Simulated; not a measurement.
# F12K2Nb2, PBE: a self-consistent calculation at fixed positions

Program: an electronic-structure code (development build), plane waves with its own PAW datasets. The cell is a slab in vacuum. It was generated, and needn't be a real material.

## Input

Lengths are in Å, energies in eV and positions fractional. Keys for the starting density, mixing and convergence are left out.

```yaml
crystal:
  lattice:
    - [11.00533, 0.0, 0.0]
    - [-0.000858, 5.148348, 0.0]
    - [0.0, 0.0, 12.570684]
  atoms:
    - { symbol: F, position: [0.281232, 0.281219, 0.321941] }
    - { symbol: F, position: [0.033367, 0.09707, 0.252848] }
    - { symbol: F, position: [0.243754, 0.688799, 0.224903] }
    - { symbol: F, position: [0.938023, 0.872436, 0.080681] }
    - { symbol: F, position: [0.676698, 0.719855, 0.139109] }
    - { symbol: F, position: [0.427909, 0.867552, 0.061545] }
    - { symbol: F, position: [0.635192, 0.294844, 0.039148] }
    - { symbol: F, position: [0.540052, 0.128531, 0.278827] }
    - { symbol: F, position: [0.314, 0.290851, 0.11805] }
    - { symbol: F, position: [0.907465, 0.722147, 0.295457] }
    - { symbol: F, position: [0.444896, 0.697786, 0.322513] }
    - { symbol: F, position: [0.829602, 0.294148, 0.146765] }
    - { symbol: K, position: [0.086923, 0.511555, 0.132905] }
    - { symbol: K, position: [0.681298, 0.509469, 0.305378] }
    - { symbol: Nb, position: [0.382139, 0.014342, 0.230397] }
    - { symbol: Nb, position: [0.773145, 0.005185, 0.037931] }
kpoints:
  mp_grid: { grid: [2, 4, 1], shift: [0.0, 0.0, 0.0] }
magnetization:
  spin_polarized: false
scf:
  occupations: { method: gaussian, width: 0.01 }
  lower_state_search: "off"
hamiltonian:
  pseudopotentials: { kind: paw }
  xc: pbe
basis:
  ecutwfc: 420
```

## Result

- Free energy: -21880.8665 eV per cell, -1367.5542 eV per atom (its zero depends on the PAW datasets)
- Energy extrapolated to zero smearing: -21880.8644 eV per cell
- Valence electrons: 128
- k-points at the start of the run: 6
- Spin: not polarised

Electrons near each atom are the smooth valence density's integral over a sphere (radii in Å: F 0.96, K 1.40, Nb 1.40). The spheres may overlap, only waves up to 11 Å⁻¹ are summed, and the values aren't ionic charges.

| Atom | Electrons |
|---|---|
| F 1 | 6.57 |
| F 2 | 6.44 |
| F 3 | 6.61 |
| F 4 | 6.62 |
| F 5 | 6.59 |
| F 6 | 6.56 |
| F 7 | 6.58 |
| F 8 | 6.70 |
| F 9 | 6.61 |
| F 10 | 6.47 |
| F 11 | 6.64 |
| F 12 | 6.59 |
| K 13 | 7.87 |
| K 14 | 7.84 |
| Nb 15 | 10.92 |
| Nb 16 | 10.91 |

Long-wave Fourier components of the smooth valence density, as its integral over the cell times exp(-iG·r), in electrons:

| h k l | d, Å | Re | Im |
|---|---|---|---|
| 0 0 1 | 12.571 | 40.6 | -92.6 |
| 1 0 0 | 11.005 | -12.0 | 5.30 |
| 1 0 1 | 8.280 | -3.16 | 22.1 |
| 1 0 -1 | 8.280 | 7.87 | 4.84 |
| 0 0 2 | 6.285 | -28.8 | -28.7 |
| 2 0 0 | 5.503 | -7.13 | 15.8 |
| 1 0 2 | 5.458 | 8.80 | 10.7 |
| 1 0 -2 | 5.458 | -1.67 | 27.6 |
| 0 1 0 | 5.148 | 10.4 | 0.75 |
| 2 0 1 | 5.041 | 3.54 | 5.16 |
| 2 0 -1 | 5.041 | -20.7 | 1.58 |
| 0 1 1 | 4.764 | 13.3 | -4.94 |
| 0 1 -1 | 4.764 | 9.74 | 0.96 |
| 1 -1 0 | 4.664 | -1.89 | -2.00 |

This state isn't known to be the ground state.
